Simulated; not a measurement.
# Cr4Tl2, PBE: a self-consistent calculation at fixed positions

Program: an electronic-structure code (development build), plane waves with its own PAW datasets. The cell is a known structure type with other elements put in, then strained and with its atoms displaced. It was generated, and needn't be a real material.

## Input

Lengths are in Å, energies in eV and positions fractional. Keys for the starting density, mixing and convergence are left out.

```yaml
crystal:
  lattice:
    - [4.62927, 0.002309, -0.000826]
    - [-2.312635, 4.016507, 0.000635]
    - [-0.001031, 0.00032, 5.773505]
  atoms:
    - { symbol: Cr, position: [0.998548, 0.996064, 0.008754] }
    - { symbol: Cr, position: [0.988573, 0.018029, 0.513917] }
    - { symbol: Tl, position: [0.315909, 0.667504, 0.246069] }
    - { symbol: Tl, position: [0.665041, 0.340131, 0.755409] }
    - { symbol: Cr, position: [0.34349, 0.645974, 0.754586] }
    - { symbol: Cr, position: [0.681618, 0.347894, 0.261111] }
kpoints:
  mp_grid: { grid: [5, 5, 3], shift: [0.5, 0.5, 0.5] }
magnetization:
  spin_polarized: false
scf:
  occupations: { method: fermi_dirac }
  lower_state_search: "off"
hamiltonian:
  pseudopotentials: { kind: paw }
  xc: pbe
basis:
  ecutwfc: 420
```

## Result

- Free energy: -36392.0741 eV per cell, -6065.3457 eV per atom (its zero depends on the PAW datasets)
- Energy extrapolated to zero smearing: -36391.8530 eV per cell
- Valence electrons: 82
- k-points at the start of the run: 38
- Spin: not polarised

Electrons near each atom are the smooth valence density's integral over a sphere (radii in Å: Cr 1.40, Tl 1.40). The spheres may overlap, only waves up to 11 Å⁻¹ are summed, and the values aren't ionic charges.

| Atom | Electrons |
|---|---|
| Cr 1 | 13.00 |
| Cr 2 | 13.00 |
| Tl 3 | 11.53 |
| Tl 4 | 11.55 |
| Cr 5 | 13.19 |
| Cr 6 | 13.17 |

Long-wave Fourier components of the smooth valence density, as its integral over the cell times exp(-iG·r), in electrons:

| h k l | d, Å | Re | Im |
|---|---|---|---|
| 0 0 1 | 5.774 | 0.15 | 0.42 |
| 0 1 0 | 4.018 | -0.34 | -1.01 |
| 1 0 0 | 4.013 | 3.16 | 1.27 |
| 1 -1 0 | 4.010 | 3.37 | 1.99 |
| 0 1 1 | 3.298 | -2.76 | 1.79 |
| 0 1 -1 | 3.298 | 2.92 | 2.44 |
| 1 0 -1 | 3.296 | -3.77 | 0.44 |
| 1 0 1 | 3.295 | 3.71 | -3.33 |
| 1 -1 -1 | 3.294 | 5.51 | -4.40 |
| 1 -1 1 | 3.293 | -5.07 | 1.99 |
| 0 0 2 | 2.887 | -13.4 | -0.67 |
| 0 1 2 | 2.345 | 30.2 | -3.78 |
| 0 1 -2 | 2.344 | 28.4 | 2.44 |
| 1 0 -2 | 2.344 | 28.1 | 3.29 |

This state isn't known to be the ground state.
